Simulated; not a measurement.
# Pb4O2F2Cl, BLYP: a self-consistent calculation at fixed positions

Program: an electronic-structure code (development build), plane waves with its own PAW datasets. The cell is a crystal's, with a point defect. It was generated, and needn't be a real material.

## Input

Lengths are in Å, energies in eV and positions fractional. Keys for the starting density, mixing and convergence are left out.

```yaml
crystal:
  lattice:
    - [-5.656068, -0.047073, -0.026244]
    - [-0.047112, -6.010164, -0.133181]
    - [0.052316, 3.150904, 6.390419]
  atoms:
    - { symbol: Pb, position: [0.766249, 0.886804, 0.29517] }
    - { symbol: Pb, position: [0.233659, 0.363553, 0.284373] }
    - { symbol: Pb, position: [0.758846, 0.601787, 0.723481] }
    - { symbol: Pb, position: [0.21752, 0.096442, 0.706088] }
    - { symbol: O, position: [0.006241, 0.268499, 0.505454] }
    - { symbol: O, position: [0.993149, 0.755742, 0.512214] }
    - { symbol: F, position: [0.529616, 0.251712, 0.496254] }
    - { symbol: F, position: [0.510692, 0.737955, 0.500214] }
    - { symbol: Cl, position: [0.212055, 0.736915, 0.995288] }
kpoints:
  mp_grid: { grid: [3, 4, 3], shift: [0.5, 0.5, 0.5] }
magnetization:
  spin_polarized: false
scf:
  occupations: { method: fermi_dirac }
  lower_state_search: "off"
hamiltonian:
  pseudopotentials: { kind: paw }
  xc: blyp
basis:
  ecutwfc: 420
```

## Result

- Free energy: -51585.9765 eV per cell, -5731.7752 eV per atom (its zero depends on the PAW datasets)
- Energy extrapolated to zero smearing: -51585.9331 eV per cell
- Valence electrons: 89
- k-points at the start of the run: 18
- Spin: not polarised

Electrons near each atom are the smooth valence density's integral over a sphere (radii in Å: Pb 1.40, O 0.95, F 0.96, Cl 1.28). The spheres may overlap, only waves up to 11 Å⁻¹ are summed, and the values aren't ionic charges.

| Atom | Electrons |
|---|---|
| Pb 1 | 11.83 |
| Pb 2 | 11.82 |
| Pb 3 | 11.84 |
| Pb 4 | 11.88 |
| O 5 | 5.59 |
| O 6 | 5.58 |
| F 7 | 6.70 |
| F 8 | 6.67 |
| Cl 9 | 6.18 |

Long-wave Fourier components of the smooth valence density, as its integral over the cell times exp(-iG·r), in electrons:

| h k l | d, Å | Re | Im |
|---|---|---|---|
| 0 0 1 | 6.319 | -29.6 | 0.83 |
| 1 0 0 | 5.655 | 4.82 | -3.86 |
| 0 1 -1 | 5.521 | 0.99 | 7.15 |
| 0 1 0 | 5.331 | -0.15 | 4.93 |
| 1 0 -1 | 4.232 | 2.23 | -7.43 |
| 1 0 1 | 4.196 | 1.49 | -4.90 |
| 1 1 -1 | 3.987 | -18.8 | -1.44 |
| 1 -1 1 | 3.915 | 16.3 | -2.22 |
| 1 1 0 | 3.900 | -17.7 | -1.30 |
| 1 -1 0 | 3.859 | 20.0 | -1.67 |
| 0 1 -2 | 3.524 | -0.44 | 5.13 |
| 0 1 1 | 3.378 | -2.52 | 3.68 |
| 0 0 2 | 3.159 | -3.47 | 0.27 |
| 1 1 -2 | 3.013 | 30.4 | 4.59 |

This state isn't known to be the ground state.
